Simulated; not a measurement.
# Cl2O2I2, r2SCAN: a self-consistent calculation at fixed positions

Program: an electronic-structure code (development build), plane waves with its own PAW datasets. The cell is a known structure type with other elements put in, then strained and with its atoms displaced. It was generated, and needn't be a real material.

## Input

Lengths are in Å, energies in eV and positions fractional. Keys for the starting density, mixing and convergence are left out.

```yaml
crystal:
  lattice:
    - [4.258146, -0.091956, -0.045931]
    - [-0.091956, 4.300322, -0.122424]
    - [-0.077853, -0.207508, 7.483039]
  atoms:
    - { symbol: Cl, position: [0.006546, 0.460181, 0.634766] }
    - { symbol: Cl, position: [0.535208, 0.023028, 0.379885] }
    - { symbol: O, position: [0.035359, 0.944889, 0.996102] }
    - { symbol: O, position: [0.461162, 0.518754, 0.990622] }
    - { symbol: I, position: [0.008325, 0.519823, 0.175711] }
    - { symbol: I, position: [0.535802, 0.002379, 0.816945] }
kpoints:
  mp_grid: { grid: [4, 4, 3], shift: [0.0, 0.5, 0.0] }
magnetization:
  spin_polarized: false
scf:
  occupations: { method: fermi_dirac }
  lower_state_search: "off"
hamiltonian:
  pseudopotentials: { kind: paw }
  xc: r2scan
basis:
  ecutwfc: 500
```

## Result

- Free energy: -18351.5484 eV per cell, -3058.5914 eV per atom (its zero depends on the PAW datasets)
- Energy extrapolated to zero smearing: -18351.4659 eV per cell
- Valence electrons: 60
- k-points at the start of the run: 24
- Spin: not polarised

Electrons near each atom are the smooth valence density's integral over a sphere (radii in Å: Cl 1.28, O 0.95, I 1.40). The spheres may overlap, only waves up to 11 Å⁻¹ are summed, and the values aren't ionic charges.

| Atom | Electrons |
|---|---|
| Cl 1 | 6.04 |
| Cl 2 | 6.05 |
| O 3 | 5.36 |
| O 4 | 5.35 |
| I 5 | 14.64 |
| I 6 | 14.60 |

Long-wave Fourier components of the smooth valence density, as its integral over the cell times exp(-iG·r), in electrons:

| h k l | d, Å | Re | Im |
|---|---|---|---|
| 0 0 1 | 7.473 | 15.7 | 1.17 |
| 0 1 0 | 4.292 | -0.07 | 1.78 |
| 1 0 0 | 4.254 | 0.45 | 0.64 |
| 0 1 -1 | 3.817 | -2.87 | -10.5 |
| 0 0 2 | 3.736 | -5.12 | 0.19 |
| 1 0 -1 | 3.734 | 2.85 | 12.4 |
| 1 0 1 | 3.661 | -1.11 | -16.3 |
| 0 1 1 | 3.634 | 0.67 | 18.1 |
| 1 -1 0 | 3.090 | -19.3 | 1.88 |
| 1 1 0 | 2.957 | -17.1 | 5.64 |
| 0 1 -2 | 2.901 | -0.86 | -19.7 |
| 1 -1 1 | 2.880 | 0.79 | -0.88 |
| 1 0 -2 | 2.840 | 2.56 | 18.1 |
| 1 -1 -1 | 2.832 | 6.67 | -1.26 |

This state isn't known to be the ground state.
